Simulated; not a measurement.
# Sc2Pd4Si4, PBE: a self-consistent calculation at fixed positions

Program: an electronic-structure code (development build), plane waves with its own PAW datasets. The cell is a known structure type with other elements put in, then strained and with its atoms displaced. It was generated, and needn't be a real material.

## Input

Lengths are in Å, energies in eV and positions fractional. Keys for the starting density, mixing and convergence are left out.

```yaml
crystal:
  lattice:
    - [4.287062, -0.12276, 0.065899]
    - [-0.12276, 4.052049, 0.101016]
    - [0.15215, 0.233228, 9.697022]
  atoms:
    - { symbol: Sc, position: [0.00336, 0.502916, 0.257381] }
    - { symbol: Sc, position: [0.5163, 0.009496, 0.757571] }
    - { symbol: Pd, position: [0.001563, 0.996559, 0.011143] }
    - { symbol: Pd, position: [0.49749, 0.491385, 0.010802] }
    - { symbol: Pd, position: [0.00425, 0.500301, 0.615646] }
    - { symbol: Pd, position: [0.505719, 0.979232, 0.376406] }
    - { symbol: Si, position: [0.00977, 0.492173, 0.867828] }
    - { symbol: Si, position: [0.509892, 0.989572, 0.129228] }
    - { symbol: Si, position: [0.969883, 0.007459, 0.502462] }
    - { symbol: Si, position: [0.478545, 0.504191, 0.506036] }
kpoints:
  mp_grid: { grid: [4, 5, 2], shift: [0.5, 0.0, 0.5] }
magnetization:
  spin_polarized: false
scf:
  occupations: { method: fermi_dirac }
  lower_state_search: "off"
hamiltonian:
  pseudopotentials: { kind: paw }
  xc: pbe
basis:
  ecutwfc: 420
```

## Result

- Free energy: -34713.1246 eV per cell, -3471.3125 eV per atom (its zero depends on the PAW datasets)
- Energy extrapolated to zero smearing: -34713.0500 eV per cell
- Valence electrons: 110
- k-points at the start of the run: 20
- Spin: not polarised

Electrons near each atom are the smooth valence density's integral over a sphere (radii in Å: Sc 1.40, Pd 1.40, Si 1.40). The spheres may overlap, only waves up to 11 Å⁻¹ are summed, and the values aren't ionic charges.

| Atom | Electrons |
|---|---|
| Sc 1 | 9.35 |
| Sc 2 | 9.33 |
| Pd 3 | 17.57 |
| Pd 4 | 17.59 |
| Pd 5 | 17.82 |
| Pd 6 | 17.73 |
| Si 7 | 3.53 |
| Si 8 | 3.85 |
| Si 9 | 3.74 |
| Si 10 | 3.77 |

Long-wave Fourier components of the smooth valence density, as its integral over the cell times exp(-iG·r), in electrons:

| h k l | d, Å | Re | Im |
|---|---|---|---|
| 0 0 1 | 9.684 | 6.98 | -2.77 |
| 0 0 2 | 4.842 | 19.4 | -2.70 |
| 1 0 0 | 4.280 | 0.04 | 0.54 |
| 0 1 0 | 4.043 | -0.12 | 1.07 |
| 1 0 1 | 3.963 | -1.41 | 5.94 |
| 1 0 -1 | 3.867 | -0.99 | -6.81 |
| 0 1 1 | 3.800 | 3.23 | -7.97 |
| 0 1 -1 | 3.666 | -0.65 | 4.43 |
| 1 0 2 | 3.261 | 0.41 | -22.8 |
| 0 0 3 | 3.228 | 34.9 | -3.76 |
| 0 1 2 | 3.183 | -2.60 | 21.6 |
| 1 0 -2 | 3.155 | 1.84 | 20.9 |
| 1 -1 0 | 3.031 | -12.4 | 2.47 |
| 0 1 -2 | 3.029 | 0.31 | -21.2 |

This state isn't known to be the ground state.
